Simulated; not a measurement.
# O4F4In3, PBE: a self-consistent calculation at fixed positions

Program: an electronic-structure code (development build), plane waves with its own PAW datasets. The cell is a crystal's, with a point defect. It was generated, and needn't be a real material.

## Input

Lengths are in Å, energies in eV and positions fractional. Keys for the starting density, mixing and convergence are left out.

```yaml
crystal:
  lattice:
    - [-4.171996, 0.039111, 3.516782]
    - [4.19021, -0.043686, 3.538405]
    - [-0.041357, 5.022567, 3.524284]
  atoms:
    - { symbol: O, position: [0.735927, 0.981913, 0.50991] }
    - { symbol: O, position: [0.037175, 0.25289, 0.022696] }
    - { symbol: O, position: [0.250028, 0.020703, 0.465079] }
    - { symbol: O, position: [0.988203, 0.770296, 0.034517] }
    - { symbol: F, position: [0.508859, 0.487436, 0.022835] }
    - { symbol: F, position: [0.028553, 0.524601, 0.454924] }
    - { symbol: F, position: [0.502335, 0.503891, 0.490977] }
    - { symbol: F, position: [0.473862, 0.986464, 0.996792] }
    - { symbol: In, position: [0.670135, 0.282254, 0.262263] }
    - { symbol: In, position: [0.092459, 0.951975, 0.223976] }
    - { symbol: In, position: [0.929606, 0.078621, 0.737785] }
kpoints:
  mp_grid: { grid: [4, 4, 4], shift: [0.0, 0.0, 0.0] }
magnetization:
  spin_polarized: false
scf:
  occupations: { method: fermi_dirac }
  lower_state_search: "off"
hamiltonian:
  pseudopotentials: { kind: paw }
  xc: pbe
basis:
  ecutwfc: 420
```

## Result

- Free energy: -22287.3166 eV per cell, -2026.1197 eV per atom (its zero depends on the PAW datasets)
- Energy extrapolated to zero smearing: -22287.1085 eV per cell
- Valence electrons: 91
- k-points at the start of the run: 36
- Spin: not polarised

Electrons near each atom are the smooth valence density's integral over a sphere (radii in Å: O 0.95, F 0.96, In 1.40). The spheres may overlap, only waves up to 11 Å⁻¹ are summed, and the values aren't ionic charges.

| Atom | Electrons |
|---|---|
| O 1 | 5.57 |
| O 2 | 5.65 |
| O 3 | 5.62 |
| O 4 | 5.53 |
| F 5 | 6.61 |
| F 6 | 6.67 |
| F 7 | 6.56 |
| F 8 | 6.74 |
| In 9 | 11.77 |
| In 10 | 12.44 |
| In 11 | 11.40 |

Long-wave Fourier components of the smooth valence density, as its integral over the cell times exp(-iG·r), in electrons:

| h k l | d, Å | Re | Im |
|---|---|---|---|
| 0 0 1 | 5.024 | 0.20 | -15.8 |
| 0 1 0 | 4.788 | 14.6 | -10.4 |
| 1 0 1 | 4.765 | -3.17 | 0.40 |
| 0 1 1 | 4.733 | 1.86 | 3.99 |
| 1 0 0 | 4.718 | 9.62 | 4.75 |
| 1 -1 0 | 4.180 | 7.27 | -6.76 |
| 1 1 1 | 3.528 | 0.52 | -10.6 |
| 1 -1 1 | 3.245 | -17.3 | 3.06 |
| 1 -1 -1 | 3.182 | 20.7 | -8.02 |
| 1 1 0 | 2.889 | 19.5 | 0.15 |
| 1 1 2 | 2.885 | -20.8 | -5.64 |
| 0 1 -1 | 2.865 | 4.46 | -2.59 |
| 1 0 2 | 2.858 | -11.2 | -10.0 |
| 0 1 2 | 2.830 | -10.6 | 4.86 |

This state isn't known to be the ground state.
